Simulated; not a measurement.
# Fe2O4H2, a composed functional: a self-consistent calculation at fixed positions

Program: an electronic-structure code (development build), plane waves with its own PAW datasets. The cell is a known structure type with other elements put in, at an estimated volume. It was generated, and needn't be a real material.

## Input

Lengths are in Å, energies in eV and positions fractional. Keys for the starting density, mixing and convergence are left out.

```yaml
crystal:
  lattice:
    - [1.44805272, 2.508099, 0.0]
    - [-1.44805272, 2.508099, 0.0]
    - [0.0, 0.0, 8.93177409]
  atoms:
    - { symbol: Fe, position: [0.0, 0.0, 0.0] }
    - { symbol: Fe, position: [0.0, 0.0, 0.5] }
    - { symbol: O, position: [0.33333, 0.33334, 0.1077] }
    - { symbol: O, position: [0.66666, 0.66667, 0.6077] }
    - { symbol: O, position: [0.33333, 0.33334, 0.3923] }
    - { symbol: O, position: [0.66667, 0.66667, 0.8923] }
    - { symbol: H, position: [0.33333, 0.33334, 0.25] }
    - { symbol: H, position: [0.66666, 0.66667, 0.75] }
kpoints:
  mp_grid: { grid: [7, 7, 2], shift: [0.0, 0.0, 0.0] }
magnetization:
  spin_polarized: false
scf:
  occupations: { method: methfessel_paxton, width: 0.1801 }
  lower_state_search: "off"
hamiltonian:
  pseudopotentials: { kind: paw }
  xc: { exchange: r2scan, correlation: pbesol }
basis:
  ecutwfc: 500
```

## Result

- Free energy: -11290.5655 eV per cell, -1411.3207 eV per atom (its zero depends on the PAW datasets)
- Energy extrapolated to zero smearing: -11290.5660 eV per cell
- Valence electrons: 58
- k-points at the start of the run: 16
- Spin: not polarised

Electrons near each atom are the smooth valence density's integral over a sphere (radii in Å: Fe 1.40, O 0.95, H 0.66). The spheres may overlap, only waves up to 11 Å⁻¹ are summed, and the values aren't ionic charges.

| Atom | Electrons |
|---|---|
| Fe 1 | 16.79 |
| Fe 2 | 16.79 |
| O 3 | 5.81 |
| O 4 | 5.81 |
| O 5 | 5.81 |
| O 6 | 5.81 |
| H 7 | 0.71 |
| H 8 | 0.71 |

Long-wave Fourier components of the smooth valence density, as the integral over the cell of the density times exp(-iG·r), in electrons:

| h k l | d, Å | Re | Im |
|---|---|---|---|
| 0 0 2 | 4.466 | 29.9 | 0.00 |
| 0 1 0 | 2.508 | 12.1 | 0.00 |
| 1 0 0 | 2.508 | 12.1 | 0.00 |
| 1 1 0 | 2.508 | 12.1 | 0.00 |
| 0 1 1 | 2.415 | -8.87 | 0.00 |
| 0 1 -1 | 2.415 | 8.87 | 0.00 |
| 1 0 1 | 2.415 | -8.87 | 0.00 |
| 1 0 -1 | 2.415 | 8.87 | 0.00 |
| 1 1 1 | 2.415 | 8.87 | 0.00 |
| 1 1 -1 | 2.415 | -8.87 | 0.00 |
| 0 0 4 | 2.233 | 6.59 | 0.00 |
| 0 1 2 | 2.187 | 17.1 | 0.00 |
| 0 1 -2 | 2.187 | 17.1 | 0.00 |
| 1 0 2 | 2.187 | 17.1 | 0.00 |

This state isn't known to be the ground state. Spin polarisation was switched off, and a magnetic state may lie much lower.
